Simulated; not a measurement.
# DyS, PBE +U with spin-orbit coupling: a self-consistent calculation at fixed positions

Program: an electronic-structure code (development build), plane waves with its own PAW datasets. The cell is a known structure type with other elements put in, at an estimated volume. It was generated, and needn't be a real material.

## Input

Lengths are in Å, energies in eV and positions fractional. Keys for the starting density, mixing and convergence are left out.

```yaml
crystal:
  lattice:
    - [0.0, 2.82437662, 2.82437662]
    - [2.82437662, 0.0, 2.82437662]
    - [2.82437662, 2.82437662, 0.0]
  atoms:
    - { symbol: Dy, position: [0.0, 0.0, 0.0] }
    - { symbol: S, position: [0.5, 0.5, 0.5] }
kpoints:
  mp_grid: { grid: [6, 6, 6], shift: [0.0, 0.0, 0.0] }
magnetization:
  noncollinear: true
  spin_orbit: true
scf:
  occupations: { method: fermi_dirac }
hamiltonian:
  pseudopotentials: { kind: paw_fr }
  xc: pbe
  hubbard:
    projectors: all-electron-ortho-atomic
    sites: [{ species: Dy, l: f, u_eff: 6.46 }]
basis:
  ecutwfc: 420
```

## Result

- Free energy: -11520.0233 eV per cell, -5760.0116 eV per atom (its zero depends on the PAW datasets)
- Energy extrapolated to zero smearing: -11520.0172 eV per cell
- Valence electrons: 26
- k-points at the start of the run: 16
- Spin: spinor wavefunctions, with every site's spin moment under 0.01 μB

Electrons near each atom are the smooth valence density's integral over a sphere (radii in Å: Dy 1.40, S 1.32). The spheres may overlap, only waves up to 11 Å⁻¹ are summed, and the values aren't ionic charges.

| Atom | Electrons |
|---|---|
| Dy 1 | 17.98 |
| S 2 | 5.46 |

Eigenvalues of the Hubbard occupation matrices (spin and orbital together):

- Dy 1 4f: 0.00 0.00 0.00 0.00 0.98 0.98 0.99 0.99 0.99 0.99 0.99 0.99 0.99 0.99

Long-wave Fourier components of the smooth valence density, as its integral over the cell times exp(-iG·r), in electrons:

| h k l | d, Å | Re | Im |
|---|---|---|---|
| 0 0 1 | 3.261 | 10.4 | 0.00 |
| 0 1 0 | 3.261 | 10.4 | 0.00 |
| 1 0 0 | 3.261 | 10.4 | 0.00 |
| 1 1 1 | 3.261 | 10.4 | 0.00 |
| 0 1 1 | 2.824 | 14.7 | 0.00 |
| 1 0 1 | 2.824 | 14.7 | 0.00 |
| 1 1 0 | 2.824 | 14.7 | 0.00 |
| 0 1 -1 | 1.997 | 9.55 | 0.00 |
| 1 0 -1 | 1.997 | 9.55 | 0.00 |
| 1 1 2 | 1.997 | 9.55 | 0.00 |
| 1 -1 0 | 1.997 | 9.55 | 0.00 |
| 1 2 1 | 1.997 | 9.55 | 0.00 |
| 2 1 1 | 1.997 | 9.55 | 0.00 |
| 1 1 -1 | 1.703 | 6.80 | 0.00 |

A later search on this cell and these settings reached a lower state, so the state above isn't the ground state. An open f shell has many self-consistent states, and a run often ends in a higher one.
